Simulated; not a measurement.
# RbZn4As3, r2SCAN: a self-consistent calculation at fixed positions

Program: an electronic-structure code (development build), plane waves with its own PAW datasets. The cell is strained, with displaced atoms. It was generated, and needn't be a real material.

## Input

Lengths are in Å, energies in eV and positions fractional. Keys for the starting density, mixing and convergence are left out.

```yaml
crystal:
  lattice:
    - [4.198698, 0.027576, -0.003785]
    - [0.027576, 4.223364, -0.01904]
    - [-0.009395, -0.047266, 10.386119]
  atoms:
    - { symbol: Rb, position: [0.964745, 0.930914, 0.498929] }
    - { symbol: Zn, position: [0.907103, 0.56906, 0.132126] }
    - { symbol: Zn, position: [0.438943, 0.022678, 0.175483] }
    - { symbol: Zn, position: [0.040127, 0.529387, 0.841107] }
    - { symbol: Zn, position: [0.52458, 0.00072, 0.828368] }
    - { symbol: As, position: [0.468956, 0.461893, 0.298203] }
    - { symbol: As, position: [0.450256, 0.539861, 0.718484] }
    - { symbol: As, position: [0.044323, 0.970899, 0.996179] }
kpoints:
  mp_grid: { grid: [4, 4, 2], shift: [0.0, 0.5, 0.0] }
magnetization:
  spin_polarized: false
scf:
  occupations: { method: fermi_dirac }
  lower_state_search: "off"
hamiltonian:
  pseudopotentials: { kind: paw }
  xc: r2scan
basis:
  ecutwfc: 500
```

## Result

- Free energy: -31176.0906 eV per cell, -3897.0113 eV per atom (its zero depends on the PAW datasets)
- Energy extrapolated to zero smearing: -31176.0901 eV per cell
- Valence electrons: 102
- k-points at the start of the run: 16
- Spin: not polarised

Electrons near each atom are the smooth valence density's integral over a sphere (radii in Å: Rb 1.40, Zn 1.40, As 1.40). The spheres may overlap, only waves up to 11 Å⁻¹ are summed, and the values aren't ionic charges.

| Atom | Electrons |
|---|---|
| Rb 1 | 7.45 |
| Zn 2 | 11.25 |
| Zn 3 | 11.37 |
| Zn 4 | 11.50 |
| Zn 5 | 11.34 |
| As 6 | 14.16 |
| As 7 | 14.41 |
| As 8 | 14.30 |

Long-wave Fourier components of the smooth valence density, as its integral over the cell times exp(-iG·r), in electrons:

| h k l | d, Å | Re | Im |
|---|---|---|---|
| 0 0 1 | 10.386 | 23.7 | 1.69 |
| 0 0 2 | 5.193 | -20.3 | 2.50 |
| 0 1 0 | 4.223 | -5.52 | 9.29 |
| 1 0 0 | 4.198 | -7.36 | -7.33 |
| 0 1 -1 | 3.924 | 15.4 | 4.68 |
| 0 1 1 | 3.900 | 4.85 | 1.58 |
| 1 0 -1 | 3.895 | 10.6 | -3.43 |
| 1 0 1 | 3.890 | 16.3 | -0.01 |
| 0 0 3 | 3.462 | -13.0 | -5.14 |
| 0 1 -2 | 3.291 | 23.6 | 4.28 |
| 1 0 -2 | 3.268 | 35.1 | 6.20 |
| 1 0 2 | 3.262 | 41.2 | 2.82 |
| 0 1 2 | 3.262 | 30.5 | 2.34 |
| 1 1 0 | 2.997 | 0.27 | 8.14 |

This state isn't known to be the ground state.
